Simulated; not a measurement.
# Na2Au2O4Pd, r2SCAN: a self-consistent calculation at fixed positions

Program: an electronic-structure code (development build), plane waves with its own PAW datasets. The cell is a crystal's, with a point defect. It was generated, and needn't be a real material.

## Input

Lengths are in Å, energies in eV and positions fractional. Keys for the starting density, mixing and convergence are left out.

```yaml
crystal:
  lattice:
    - [4.20373, -0.035627, -0.056373]
    - [2.15387, -5.873201, -0.056149]
    - [0.082267, -0.027955, -6.031817]
  atoms:
    - { symbol: Na, position: [0.237053, 0.365693, 0.774903] }
    - { symbol: Na, position: [0.678893, 0.628846, 0.270603] }
    - { symbol: Au, position: [0.036688, 0.055109, 0.779876] }
    - { symbol: Au, position: [0.96515, 0.943677, 0.230476] }
    - { symbol: O, position: [0.124581, 0.749395, 0.979987] }
    - { symbol: O, position: [0.852949, 0.237254, 0.492948] }
    - { symbol: O, position: [0.847007, 0.238613, 0.051981] }
    - { symbol: O, position: [0.114519, 0.767344, 0.475798] }
    - { symbol: Pd, position: [0.622769, 0.732489, 0.823171] }
kpoints:
  mp_grid: { grid: [5, 3, 3], shift: [0.0, 0.0, 0.0] }
magnetization:
  spin_polarized: false
scf:
  occupations: { method: cold, width: 0.0745 }
  lower_state_search: "off"
hamiltonian:
  pseudopotentials: { kind: paw }
  xc: r2scan
basis:
  ecutwfc: 500
```

## Result

- Free energy: -38554.0665 eV per cell, -4283.7852 eV per atom (its zero depends on the PAW datasets)
- Energy extrapolated to zero smearing: -38554.0647 eV per cell
- Valence electrons: 98
- k-points at the start of the run: 23
- Spin: not polarised

Electrons near each atom are the smooth valence density's integral over a sphere (radii in Å: Na 1.40, Au 1.40, O 0.95, Pd 1.40). The spheres may overlap, only waves up to 11 Å⁻¹ are summed, and the values aren't ionic charges.

| Atom | Electrons |
|---|---|
| Na 1 | 8.41 |
| Na 2 | 8.31 |
| Au 3 | 18.06 |
| Au 4 | 18.47 |
| O 5 | 5.67 |
| O 6 | 5.48 |
| O 7 | 5.61 |
| O 8 | 5.65 |
| Pd 9 | 17.13 |

Long-wave Fourier components of the smooth valence density, as its integral over the cell times exp(-iG·r), in electrons:

| h k l | d, Å | Re | Im |
|---|---|---|---|
| 0 0 1 | 6.030 | 12.0 | 11.9 |
| 0 1 0 | 5.855 | 19.6 | 15.6 |
| 0 1 1 | 4.220 | 8.99 | 3.30 |
| 0 1 -1 | 4.181 | -3.44 | 6.08 |
| 1 1 0 | 3.977 | 22.5 | -11.8 |
| 1 0 0 | 3.934 | 28.1 | 10.1 |
| 1 1 1 | 3.364 | 10.2 | -14.8 |
| 1 0 1 | 3.329 | 11.8 | -4.24 |
| 1 1 -1 | 3.277 | -12.0 | 8.54 |
| 1 0 -1 | 3.262 | -12.2 | 7.23 |
| 0 0 2 | 3.015 | -25.4 | 14.7 |
| 0 2 0 | 2.927 | -12.2 | -2.81 |
| 1 2 0 | 2.885 | 25.7 | -3.28 |
| 1 -1 0 | 2.836 | 29.2 | 8.59 |

This state isn't known to be the ground state.
